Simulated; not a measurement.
# In3Y3V3, a composed functional: a self-consistent calculation at fixed positions

Program: an electronic-structure code (development build), plane waves with its own PAW datasets. The cell is a known structure type with other elements put in, at an estimated volume. It was generated, and needn't be a real material.

## Input

Lengths are in Å, energies in eV and positions fractional. Keys for the starting density, mixing and convergence are left out.

```yaml
crystal:
  lattice:
    - [3.694676, 6.399366, 0.0]
    - [-3.694676, 6.399366, 0.0]
    - [0.0, 0.0, 3.796039]
  atoms:
    - { symbol: In, position: [0.245, 0.755, 0.0] }
    - { symbol: In, position: [0.755, 0.0, 0.0] }
    - { symbol: In, position: [0.0, 0.245, 0.0] }
    - { symbol: "Y", position: [0.585, 0.415, 0.5] }
    - { symbol: "Y", position: [0.415, 0.0, 0.5] }
    - { symbol: "Y", position: [0.0, 0.585, 0.5] }
    - { symbol: V, position: [0.0, 0.0, 0.5] }
    - { symbol: V, position: [0.3333, 0.3334, 0.0] }
    - { symbol: V, position: [0.6667, 0.6666, 0.0] }
kpoints:
  mp_grid: { grid: [3, 3, 5], shift: [0.0, 0.0, 0.0] }
magnetization:
  spin_polarized: false
scf:
  occupations: { method: fermi_dirac, width: 0.1477 }
  lower_state_search: "off"
hamiltonian:
  pseudopotentials: { kind: paw }
  xc: { exchange: r2scan, correlation: pbesol }
basis:
  ecutwfc: 500
```

## Result

- Free energy: -37220.4463 eV per cell, -4135.6051 eV per atom (its zero depends on the PAW datasets)
- Energy extrapolated to zero smearing: -37219.9216 eV per cell
- Valence electrons: 111
- k-points at the start of the run: 12
- Spin: not polarised

Electrons near each atom are the smooth valence density's integral over a sphere (radii in Å: In 1.40, Y 1.40, V 1.40). The spheres may overlap, only waves up to 11 Å⁻¹ are summed, and the values aren't ionic charges.

| Atom | Electrons |
|---|---|
| In 1 | 11.82 |
| In 2 | 11.82 |
| In 3 | 11.82 |
| Y 4 | 9.05 |
| Y 5 | 9.05 |
| Y 6 | 9.05 |
| V 7 | 12.40 |
| V 8 | 12.13 |
| V 9 | 12.13 |

Long-wave Fourier components of the smooth valence density, as its integral over the cell times exp(-iG·r), in electrons:

| h k l | d, Å | Re | Im |
|---|---|---|---|
| 0 1 0 | 6.399 | 5.46 | 0.00 |
| 1 1 0 | 6.399 | 5.47 | 0.00 |
| 1 0 0 | 6.399 | 5.47 | 0.00 |
| 0 0 1 | 3.796 | 16.8 | 0.00 |
| 1 2 0 | 3.695 | 12.2 | 4.99 |
| 1 -1 0 | 3.695 | 12.2 | 4.99 |
| 2 1 0 | 3.695 | 12.2 | -4.99 |
| 0 1 1 | 3.265 | -4.85 | 0.00 |
| 0 1 -1 | 3.265 | -4.85 | 0.00 |
| 1 0 1 | 3.265 | -4.84 | 0.00 |
| 1 0 -1 | 3.265 | -4.84 | 0.00 |
| 1 1 1 | 3.265 | -4.84 | 0.00 |
| 1 1 -1 | 3.265 | -4.84 | 0.00 |
| 0 2 0 | 3.200 | 3.10 | 0.00 |

This state isn't known to be the ground state.
